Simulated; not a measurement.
# Mn2Ge2O6Pt, PBE: a self-consistent calculation at fixed positions

Program: an electronic-structure code (development build), plane waves with its own PAW datasets. The cell is a crystal's, with a point defect. It was generated, and needn't be a real material.

## Input

Lengths are in Å, energies in eV and positions fractional. Keys for the starting density, mixing and convergence are left out.

```yaml
crystal:
  lattice:
    - [5.302218, 0.019186, -0.016337]
    - [-2.634493, 4.506947, 0.045517]
    - [-2.661125, 1.536982, 5.07168]
  atoms:
    - { symbol: Mn, position: [0.385309, 0.637768, 0.087186], spin: 4.5 }
    - { symbol: Mn, position: [0.633503, 0.309927, 0.927754], spin: -4.5 }
    - { symbol: Ge, position: [0.140967, 0.852507, 0.449009] }
    - { symbol: Ge, position: [0.84054, 0.151363, 0.518997] }
    - { symbol: O, position: [0.519319, 0.773458, 0.736963] }
    - { symbol: O, position: [0.191436, 0.063885, 0.721075] }
    - { symbol: O, position: [0.925492, 0.377305, 0.756486] }
    - { symbol: O, position: [0.475595, 0.223765, 0.29514] }
    - { symbol: O, position: [0.789731, 0.97505, 0.268473] }
    - { symbol: O, position: [0.043218, 0.55103, 0.265021] }
    - { symbol: Pt, position: [0.93318, 0.966384, 0.957828] }
kpoints:
  mp_grid: { grid: [4, 4, 4], shift: [0.0, 0.0, 0.0] }
magnetization:
  spin_polarized: true
scf:
  occupations: { method: tetrahedron }
hamiltonian:
  pseudopotentials: { kind: paw }
  xc: pbe
total_charge: -1
basis:
  ecutwfc: 420
```

## Result

- Free energy: -32292.3674 eV per cell, -2935.6698 eV per atom (its zero depends on the PAW datasets)
- Valence electrons: 113
- k-points at the start of the run: 36
- Spin: collinear
- Total spin moment of the cell: about 0.6 μB

Electrons near each atom are the smooth valence density's integral over a sphere (radii in Å: Mn 1.40, Ge 1.40, O 0.95, Pt 1.40). The spheres may overlap, only waves up to 11 Å⁻¹ are summed, and the values aren't ionic charges. The spin moments are the program's own, from other spheres that don't overlap.

| Atom | Electrons | Spin moment, μB |
|---|---|---|
| Mn 1 | 14.20 | 3.89 |
| Mn 2 | 14.36 | -3.68 |
| Ge 3 | 13.53 | 0.03 |
| Ge 4 | 14.40 | 0.01 |
| O 5 | 5.76 | 0.05 |
| O 6 | 5.78 | 0.00 |
| O 7 | 5.80 | 0.01 |
| O 8 | 5.74 | 0.04 |
| O 9 | 5.79 | 0.04 |
| O 10 | 5.71 | 0.04 |
| Pt 11 | 17.86 | 0.12 |

Long-wave Fourier components of the smooth valence density, as its integral over the cell times exp(-iG·r), in electrons:

| h k l | d, Å | Re | Im |
|---|---|---|---|
| 0 0 1 | 5.051 | 9.95 | 0.70 |
| 1 0 0 | 4.394 | 11.1 | 8.45 |
| 1 -1 -1 | 4.381 | 12.2 | 1.41 |
| 0 1 0 | 4.309 | 17.4 | -2.47 |
| 1 0 -1 | 3.919 | -5.77 | 3.24 |
| 0 1 1 | 3.907 | -1.19 | 6.75 |
| 1 -1 0 | 3.882 | -3.71 | 5.65 |
| 1 -1 -2 | 2.933 | -18.7 | 0.00 |
| 1 0 1 | 2.925 | -20.4 | 7.25 |
| 0 1 -1 | 2.879 | -20.0 | -2.47 |
| 2 -1 -1 | 2.651 | 30.7 | -2.78 |
| 1 1 0 | 2.626 | 37.0 | 6.81 |
| 1 -2 -1 | 2.610 | 33.1 | -9.15 |
| 0 1 2 | 2.536 | 18.4 | 8.05 |

This state isn't known to be the ground state.
